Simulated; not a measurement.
# ZrRb2Cl6, a composed functional: a self-consistent calculation at fixed positions

Program: an electronic-structure code (development build), plane waves with its own PAW datasets. The cell is a known structure type with other elements put in, at an estimated volume, with no exact symmetry. It was generated, and needn't be a real material.

## Input

Lengths are in Å, energies in eV and positions fractional. Keys for the starting density, mixing and convergence are left out.

```yaml
crystal:
  lattice:
    - [-0.07667245, 5.16820483, 5.13218718]
    - [4.94415687, 0.03679824, 5.0187165]
    - [4.98781166, 5.09838894, -0.00685754]
  atoms:
    - { symbol: Zr, position: [0.996536, 0.979121, 0.016599] }
    - { symbol: Rb, position: [0.266811, 0.248723, 0.227948] }
    - { symbol: Rb, position: [0.76373, 0.756471, 0.723829] }
    - { symbol: Cl, position: [0.764521, 0.212142, 0.239486] }
    - { symbol: Cl, position: [0.276116, 0.72735, 0.236708] }
    - { symbol: Cl, position: [0.232853, 0.773382, 0.769109] }
    - { symbol: Cl, position: [0.746159, 0.248723, 0.766956] }
    - { symbol: Cl, position: [0.239422, 0.233179, 0.770055] }
    - { symbol: Cl, position: [0.792787, 0.763055, 0.205705] }
kpoints:
  mp_grid: { grid: [3, 3, 3], shift: [0.5, 0.0, 0.0] }
magnetization:
  spin_polarized: false
scf:
  occupations: { method: fermi_dirac }
  lower_state_search: "off"
hamiltonian:
  pseudopotentials: { kind: paw }
  xc: { exchange: { rpbe: 0.55, b88: 0.45 }, correlation: pbe }
basis:
  ecutwfc: 420
```

## Result

- Free energy: -17263.3904 eV per cell, -1918.1545 eV per atom (its zero depends on the PAW datasets)
- Energy extrapolated to zero smearing: -17263.3904 eV per cell
- Valence electrons: 72
- k-points at the start of the run: 14
- Spin: not polarised

Electrons near each atom are the smooth valence density's integral over a sphere (radii in Å: Zr 1.40, Rb 1.40, Cl 1.28). The spheres may overlap, only waves up to 11 Å⁻¹ are summed, and the values aren't ionic charges.

| Atom | Electrons |
|---|---|
| Zr 1 | 10.47 |
| Rb 2 | 7.45 |
| Rb 3 | 7.45 |
| Cl 4 | 6.35 |
| Cl 5 | 6.25 |
| Cl 6 | 6.35 |
| Cl 7 | 6.26 |
| Cl 8 | 6.27 |
| Cl 9 | 6.45 |

Long-wave Fourier components of the smooth valence density, as the integral over the cell of the density times exp(-iG·r), in electrons:

| h k l | d, Å | Re | Im |
|---|---|---|---|
| 1 0 0 | 5.949 | 11.4 | -0.02 |
| 0 0 1 | 5.842 | 13.8 | -0.73 |
| 1 1 1 | 5.829 | 13.1 | 0.40 |
| 0 1 0 | 5.774 | 12.2 | 1.15 |
| 1 0 1 | 5.114 | 6.97 | -1.04 |
| 1 1 0 | 5.077 | 7.44 | 4.46 |
| 0 1 1 | 5.003 | 7.37 | -0.05 |
| 2 1 1 | 3.641 | 8.68 | 1.93 |
| 1 0 -1 | 3.607 | 8.81 | -0.98 |
| 1 -1 0 | 3.587 | 8.76 | -0.98 |
| 0 1 -1 | 3.566 | 8.35 | 0.37 |
| 1 1 2 | 3.565 | 8.50 | 2.23 |
| 1 2 1 | 3.522 | 8.81 | 1.51 |
| 2 0 1 | 3.106 | 8.84 | -0.59 |

This state isn't known to be the ground state.
